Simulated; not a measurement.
# Se4Cu2Al2, r2SCAN: a self-consistent calculation at fixed positions

Program: an electronic-structure code (development build), plane waves with its own PAW datasets. The cell is strained, with displaced atoms. It was generated, and needn't be a real material.

## Input

Lengths are in Å, energies in eV and positions fractional. Keys for the starting density, mixing and convergence are left out.

```yaml
crystal:
  lattice:
    - [-0.040744, 5.640219, 0.007458]
    - [5.634201, -0.040744, -0.002856]
    - [2.799505, 2.792486, -5.476912]
  atoms:
    - { symbol: Se, position: [0.341183, 0.422015, 0.731503] }
    - { symbol: Se, position: [0.645855, 0.143955, 0.217788] }
    - { symbol: Se, position: [0.883154, 0.841266, 0.770728] }
    - { symbol: Se, position: [0.08946, 0.595318, 0.265691] }
    - { symbol: Cu, position: [0.0022, 0.981322, 0.995511] }
    - { symbol: Cu, position: [0.733971, 0.241664, 0.509323] }
    - { symbol: Al, position: [0.481114, 0.483938, 0.998604] }
    - { symbol: Al, position: [0.246329, 0.735137, 0.532123] }
kpoints:
  mp_grid: { grid: [4, 4, 4], shift: [0.5, 0.5, 0.0] }
magnetization:
  spin_polarized: false
scf:
  occupations: { method: gaussian, width: 0.0119 }
  lower_state_search: "off"
hamiltonian:
  pseudopotentials: { kind: paw }
  xc: r2scan
basis:
  ecutwfc: 500
```

## Result

- Free energy: -36259.6044 eV per cell, -4532.4506 eV per atom (its zero depends on the PAW datasets)
- Energy extrapolated to zero smearing: -36259.6044 eV per cell
- Valence electrons: 108
- k-points at the start of the run: 32
- Spin: not polarised

Electrons near each atom are the smooth valence density's integral over a sphere (radii in Å: Se 1.40, Cu 1.40, Al 1.40). The spheres may overlap, only waves up to 11 Å⁻¹ are summed, and the values aren't ionic charges.

| Atom | Electrons |
|---|---|
| Se 1 | 15.48 |
| Se 2 | 15.21 |
| Se 3 | 15.31 |
| Se 4 | 15.21 |
| Cu 5 | 18.65 |
| Cu 6 | 18.49 |
| Al 7 | 2.13 |
| Al 8 | 2.70 |

Long-wave Fourier components of the smooth valence density, as the integral over the cell of the density times exp(-iG·r), in electrons:

| h k l | d, Å | Re | Im |
|---|---|---|---|
| 0 0 1 | 5.479 | 1.66 | 1.96 |
| 1 0 0 | 5.020 | 20.0 | 16.3 |
| 0 1 1 | 5.012 | 12.6 | 15.5 |
| 1 0 1 | 5.009 | 21.7 | -10.7 |
| 0 1 0 | 5.008 | 8.63 | -11.6 |
| 1 -1 0 | 4.015 | -2.19 | -0.21 |
| 1 1 1 | 3.957 | -0.76 | 3.39 |
| 1 -1 -1 | 3.243 | 33.0 | -45.3 |
| 1 -1 1 | 3.235 | 27.3 | 40.6 |
| 1 1 0 | 3.210 | 28.3 | 48.2 |
| 1 1 2 | 3.206 | 35.7 | -42.1 |
| 1 0 -1 | 3.070 | 11.3 | -9.92 |
| 0 1 2 | 3.066 | 11.5 | -14.5 |
| 0 1 -1 | 3.064 | 23.4 | 16.4 |

This state isn't known to be the ground state.
